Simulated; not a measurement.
# YKS2, PBE: a self-consistent calculation at fixed positions

Program: an electronic-structure code (development build), plane waves with its own PAW datasets. The cell is a known structure type with other elements put in, then strained and with its atoms displaced. It was generated, and needn't be a real material.

## Input

Lengths are in Å, energies in eV and positions fractional. Keys for the starting density, mixing and convergence are left out.

```yaml
crystal:
  lattice:
    - [3.98825, 0.040949, -0.078205]
    - [-1.958662, 3.49042, 0.020934]
    - [-2.129435, 1.110354, 7.818893]
  atoms:
    - { symbol: "Y", position: [0.562338, 0.548199, 0.477707] }
    - { symbol: K, position: [0.039323, 0.971208, 0.992064] }
    - { symbol: S, position: [0.253528, 0.789038, 0.708871] }
    - { symbol: S, position: [0.764951, 0.26613, 0.314627] }
kpoints:
  mp_grid: { grid: [5, 5, 3], shift: [0.5, 0.5, 0.5] }
magnetization:
  spin_polarized: false
scf:
  occupations: { method: fermi_dirac }
  lower_state_search: "off"
hamiltonian:
  pseudopotentials: { kind: paw }
  xc: pbe
basis:
  ecutwfc: 420
```

## Result

- Free energy: -7197.6120 eV per cell, -1799.4030 eV per atom (its zero depends on the PAW datasets)
- Energy extrapolated to zero smearing: -7197.6120 eV per cell
- Valence electrons: 32
- k-points at the start of the run: 38
- Spin: not polarised

Electrons near each atom are the smooth valence density's integral over a sphere (radii in Å: Y 1.40, K 1.40, S 1.32). The spheres may overlap, only waves up to 11 Å⁻¹ are summed, and the values aren't ionic charges.

| Atom | Electrons |
|---|---|
| Y 1 | 8.88 |
| K 2 | 7.84 |
| S 3 | 5.30 |
| S 4 | 5.48 |

Long-wave Fourier components of the smooth valence density, as the integral over the cell of the density times exp(-iG·r), in electrons:

| h k l | d, Å | Re | Im |
|---|---|---|---|
| 0 0 1 | 7.781 | -5.00 | -0.56 |
| 0 0 2 | 3.891 | 6.46 | 3.34 |
| 0 1 0 | 3.476 | 0.30 | 2.74 |
| 1 0 0 | 3.438 | 0.19 | 0.93 |
| 1 -1 -1 | 3.414 | 0.69 | -0.97 |
| 1 0 -1 | 3.385 | 4.21 | -4.78 |
| 0 1 1 | 3.353 | 5.18 | 1.84 |
| 1 -1 0 | 3.272 | 4.55 | -3.53 |
| 0 1 -1 | 3.021 | 14.8 | -2.07 |
| 1 -1 -2 | 2.999 | 13.6 | -3.18 |
| 1 0 1 | 2.950 | 14.7 | -2.91 |
| 1 0 -2 | 2.852 | 3.55 | 1.73 |
| 0 1 2 | 2.793 | 2.24 | 0.60 |
| 1 -1 1 | 2.731 | 1.50 | -1.83 |

This state isn't known to be the ground state.
